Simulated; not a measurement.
# Fe4P6, a composed functional: a self-consistent calculation at fixed positions

Program: an electronic-structure code (development build), plane waves with its own PAW datasets. The cell is a known structure type with other elements put in, at an estimated volume. It was generated, and needn't be a real material.

## Input

Lengths are in Å, energies in eV and positions fractional. Keys for the starting density, mixing and convergence are left out.

```yaml
crystal:
  lattice:
    - [-3.884062, 0.0, 3.629851]
    - [3.884062, 0.0, 3.629851]
    - [0.0, 5.893573, 3.629851]
  atoms:
    - { symbol: Fe, position: [0.718, 0.282, 0.0] }
    - { symbol: Fe, position: [0.282, 0.718, 0.0] }
    - { symbol: Fe, position: [0.75, 0.25, 0.5] }
    - { symbol: Fe, position: [0.25, 0.75, 0.5] }
    - { symbol: P, position: [0.1333, 0.1333, 0.147] }
    - { symbol: P, position: [0.2803, 0.2803, 0.853] }
    - { symbol: P, position: [0.8667, 0.8667, 0.853] }
    - { symbol: P, position: [0.7197, 0.7197, 0.147] }
    - { symbol: P, position: [0.8519, 0.8519, 0.2962] }
    - { symbol: P, position: [0.1481, 0.1481, 0.7038] }
kpoints:
  mp_grid: { grid: [4, 4, 3], shift: [0.5, 0.5, 0.0] }
magnetization:
  spin_polarized: false
scf:
  occupations: { method: fermi_dirac }
  lower_state_search: "off"
hamiltonian:
  pseudopotentials: { kind: paw }
  xc:
    exchange: { pbe: { weight: 1.0, kappa: 0.94, mu: 0.1174 } }
    correlation: { pbe: { weight: 1.0, beta: 0.0826 } }
basis:
  ecutwfc: 420
```

## Result

- Free energy: -22142.7801 eV per cell, -2214.2780 eV per atom (its zero depends on the PAW datasets)
- Energy extrapolated to zero smearing: -22142.3926 eV per cell
- Valence electrons: 94
- k-points at the start of the run: 16
- Spin: not polarised

Electrons near each atom are the smooth valence density's integral over a sphere (radii in Å: Fe 1.40, P 1.39). The spheres may overlap, only waves up to 11 Å⁻¹ are summed, and the values aren't ionic charges.

| Atom | Electrons |
|---|---|
| Fe 1 | 15.16 |
| Fe 2 | 15.16 |
| Fe 3 | 14.99 |
| Fe 4 | 14.99 |
| P 5 | 5.99 |
| P 6 | 5.99 |
| P 7 | 5.99 |
| P 8 | 5.99 |
| P 9 | 5.94 |
| P 10 | 5.94 |

Long-wave Fourier components of the smooth valence density, as its integral over the cell times exp(-iG·r), in electrons:

| h k l | d, Å | Re | Im |
|---|---|---|---|
| 0 0 1 | 5.894 | 7.01 | 0.00 |
| 0 1 0 | 4.837 | 1.71 | 0.00 |
| 0 1 1 | 4.837 | 1.71 | 0.00 |
| 1 0 0 | 4.837 | 1.71 | 0.00 |
| 1 0 1 | 4.837 | 1.71 | 0.00 |
| 1 -1 0 | 3.884 | -33.2 | 0.00 |
| 1 1 1 | 3.630 | -3.31 | 0.00 |
| 1 -1 1 | 3.243 | 5.72 | 0.00 |
| 1 -1 -1 | 3.243 | 5.72 | 0.00 |
| 0 1 2 | 3.157 | -7.76 | 0.00 |
| 0 1 -1 | 3.157 | -7.76 | 0.00 |
| 1 0 2 | 3.157 | -7.76 | 0.00 |
| 1 0 -1 | 3.157 | -7.76 | 0.00 |
| 1 1 0 | 3.091 | 41.3 | 0.00 |

This state isn't known to be the ground state.
